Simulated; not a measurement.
# Cl2, PBE: a self-consistent calculation at fixed positions

Program: an electronic-structure code (development build), plane waves with its own PAW datasets. The cell is a crystal's, with a point defect. It was generated, and needn't be a real material.

## Input

Lengths are in Å, energies in eV and positions fractional. Keys for the starting density, mixing and convergence are left out.

```yaml
crystal:
  lattice:
    - [3.706006, -0.126919, 0.035936]
    - [-1.962918, 3.274335, 0.017535]
    - [0.130051, -2.075812, 5.699943]
  atoms:
    - { symbol: Cl, position: [0.327381, 0.616765, 0.8491] }
    - { symbol: Cl, position: [0.735706, 0.350801, 0.230852] }
kpoints:
  mp_grid: { grid: [6, 6, 3], shift: [0.5, 0.0, 0.5] }
magnetization:
  spin_polarized: false
scf:
  occupations: { method: fermi_dirac }
  lower_state_search: "off"
hamiltonian:
  pseudopotentials: { kind: paw }
  xc: pbe
basis:
  ecutwfc: 420
```

## Result

- Free energy: -2157.2726 eV per cell, -1078.6363 eV per atom (its zero depends on the PAW datasets)
- Energy extrapolated to zero smearing: -2157.1925 eV per cell
- Valence electrons: 14
- k-points at the start of the run: 54
- Spin: not polarised

Electrons near each atom are the smooth valence density's integral over a sphere (radii in Å: Cl 1.28). The spheres may overlap, only waves up to 11 Å⁻¹ are summed, and the values aren't ionic charges.

| Atom | Electrons |
|---|---|
| Cl 1 | 5.84 |
| Cl 2 | 5.84 |

Long-wave Fourier components of the smooth valence density, as its integral over the cell times exp(-iG·r), in electrons:

| h k l | d, Å | Re | Im |
|---|---|---|---|
| 0 0 1 | 5.722 | 4.04 | -1.04 |
| 1 -1 0 | 3.240 | -3.70 | 1.15 |
| 0 1 -1 | 3.137 | 3.02 | 1.11 |
| 1 -1 1 | 3.090 | -5.75 | 3.54 |
| 1 0 0 | 3.078 | -1.97 | 0.40 |
| 0 1 0 | 3.025 | -4.62 | -0.47 |
| 1 0 -1 | 2.899 | -6.28 | -0.33 |
| 0 0 2 | 2.861 | -4.17 | 2.29 |
| 1 -1 -1 | 2.610 | 3.28 | -0.16 |
| 1 0 1 | 2.555 | 3.74 | -1.80 |
| 0 1 -2 | 2.539 | 4.05 | 2.79 |
| 1 -1 2 | 2.388 | -0.61 | 0.63 |
| 0 1 1 | 2.370 | -4.36 | 0.66 |
| 1 0 -2 | 2.273 | -1.66 | -0.52 |

This state isn't known to be the ground state.
